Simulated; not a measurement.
# F3KMn, a composed functional: a self-consistent calculation at fixed positions

Program: an electronic-structure code (development build), plane waves with its own PAW datasets. The cell is strained, with displaced atoms. It was generated, and needn't be a real material.

## Input

Lengths are in Å, energies in eV and positions fractional. Keys for the starting density, mixing and convergence are left out.

```yaml
crystal:
  lattice:
    - [4.261129, 0.019484, -0.003234]
    - [0.019484, 4.281764, 0.024664]
    - [-0.003234, 0.024664, 4.186539]
  atoms:
    - { symbol: F, position: [0.491234, 0.016281, 0.011905] }
    - { symbol: F, position: [0.001001, 0.500525, 0.028192] }
    - { symbol: F, position: [0.004755, 0.017951, 0.528539] }
    - { symbol: K, position: [0.507456, 0.475227, 0.449079] }
    - { symbol: Mn, position: [0.003939, 0.022034, 0.002273], spin: 4.5 }
kpoints:
  mp_grid: { grid: [3, 3, 3], shift: [0, 0, 0] }
magnetization:
  spin_polarized: true
scf:
  occupations: { method: fermi_dirac }
hamiltonian:
  pseudopotentials: { kind: paw }
  xc: { preset: r2scan0, exx: 0.321 }
basis:
  ecutwfc: 500
```

## Result

The hybrid ran on the mesh above. Its free energy and density were then corrected to a 4×4×4 mesh, by adding the change that an r2SCAN run showed between the two meshes.

- Free energy: -7879.3354 eV per cell, -1575.8671 eV per atom (its zero depends on the PAW datasets)
- Valence electrons: 45
- k-points at the start of the run: 14
- Spin: collinear
- Total spin moment of the cell: about 5.0 μB

Electrons near each atom are the smooth valence density's integral over a sphere (radii in Å: F 0.96, K 1.40, Mn 1.40). The spheres may overlap, only waves up to 11 Å⁻¹ are summed, and the values aren't ionic charges. The spin moments are the program's own, from other spheres that don't overlap.

| Atom | Electrons | Spin moment, μB |
|---|---|---|
| F 1 | 6.78 | 0.06 |
| F 2 | 6.78 | 0.06 |
| F 3 | 6.79 | 0.06 |
| K 4 | 7.81 | 0.00 |
| Mn 5 | 14.13 | 4.18 |

Long-wave Fourier components of the smooth valence density, as its integral over the cell times exp(-iG·r), in electrons:

| h k l | d, Å | Re | Im |
|---|---|---|---|
| 0 1 0 | 4.281 | 11.8 | -4.02 |
| 1 0 0 | 4.261 | 11.9 | -0.58 |
| 0 0 1 | 4.186 | 12.2 | -2.65 |
| 1 1 0 | 3.034 | 9.64 | -1.62 |
| 0 1 1 | 3.011 | 9.37 | 2.38 |
| 1 -1 0 | 3.006 | 9.68 | -0.24 |
| 1 0 -1 | 2.989 | 9.45 | -2.53 |
| 1 0 1 | 2.984 | 9.59 | 1.21 |
| 0 1 -1 | 2.976 | 9.68 | -3.59 |
| 1 1 1 | 2.465 | -9.06 | -0.25 |
| 1 -1 -1 | 2.453 | -8.77 | -0.05 |
| 1 1 -1 | 2.448 | -9.52 | -1.64 |
| 1 -1 1 | 2.431 | -9.41 | 1.37 |
| 0 2 0 | 2.141 | 23.8 | -3.10 |

This state isn't known to be the ground state.
